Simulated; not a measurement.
# PtPrO2, r2SCAN: a self-consistent calculation at fixed positions

Program: an electronic-structure code (development build), plane waves with its own PAW datasets. The cell is a known structure type with other elements put in, at an estimated volume. It was generated, and needn't be a real material.

## Input

Lengths are in Å, energies in eV and positions fractional. Keys for the starting density, mixing and convergence are left out.

```yaml
crystal:
  lattice:
    - [1.886852, 3.268121, 0.0]
    - [-1.886852, 3.268121, 0.0]
    - [0.0, -2.178748, 5.870204]
  atoms:
    - { symbol: Pt, position: [0.0, 0.0, 0.0] }
    - { symbol: Pr, position: [0.5, 0.5, 0.5] }
    - { symbol: O, position: [0.108, 0.108, 0.324] }
    - { symbol: O, position: [0.892, 0.892, 0.676] }
kpoints:
  mp_grid: { grid: [6, 6, 3], shift: [0.5, 0.5, 0.0] }
magnetization:
  spin_polarized: false
scf:
  occupations: { method: fermi_dirac }
  lower_state_search: standard
hamiltonian:
  pseudopotentials: { kind: paw }
  xc: r2scan
basis:
  ecutwfc: 500
```

## Result

- Free energy: -20624.8804 eV per cell, -5156.2201 eV per atom (its zero depends on the PAW datasets)
- Energy extrapolated to zero smearing: -20624.7642 eV per cell
- Valence electrons: 43
- k-points at the start of the run: 33
- Spin: not polarised

Electrons near each atom are the smooth valence density's integral over a sphere (radii in Å: Pt 1.40, Pr 1.40, O 0.95). The spheres may overlap, only waves up to 11 Å⁻¹ are summed, and the values aren't ionic charges.

| Atom | Electrons |
|---|---|
| Pt 1 | 17.22 |
| Pr 2 | 10.37 |
| O 3 | 5.77 |
| O 4 | 5.77 |

Long-wave Fourier components of the smooth valence density, as its integral over the cell times exp(-iG·r), in electrons:

| h k l | d, Å | Re | Im |
|---|---|---|---|
| 0 0 1 | 5.870 | 0.72 | 0.00 |
| 0 1 0 | 3.213 | 12.6 | 0.00 |
| 1 1 -1 | 3.213 | 12.6 | 0.00 |
| 1 0 0 | 3.213 | 12.6 | 0.00 |
| 0 1 -1 | 3.064 | 18.6 | 0.00 |
| 1 1 0 | 3.064 | 18.6 | 0.00 |
| 1 0 -1 | 3.064 | 18.6 | 0.00 |
| 0 0 2 | 2.935 | 11.2 | 0.00 |
| 0 1 1 | 2.624 | 6.50 | 0.00 |
| 1 1 -2 | 2.624 | 6.50 | 0.00 |
| 1 0 1 | 2.624 | 6.50 | 0.00 |
| 0 1 -2 | 2.396 | -2.65 | 0.00 |
| 1 1 1 | 2.396 | -2.65 | 0.00 |
| 1 0 -2 | 2.396 | -2.65 | 0.00 |

This state isn't known to be the ground state.
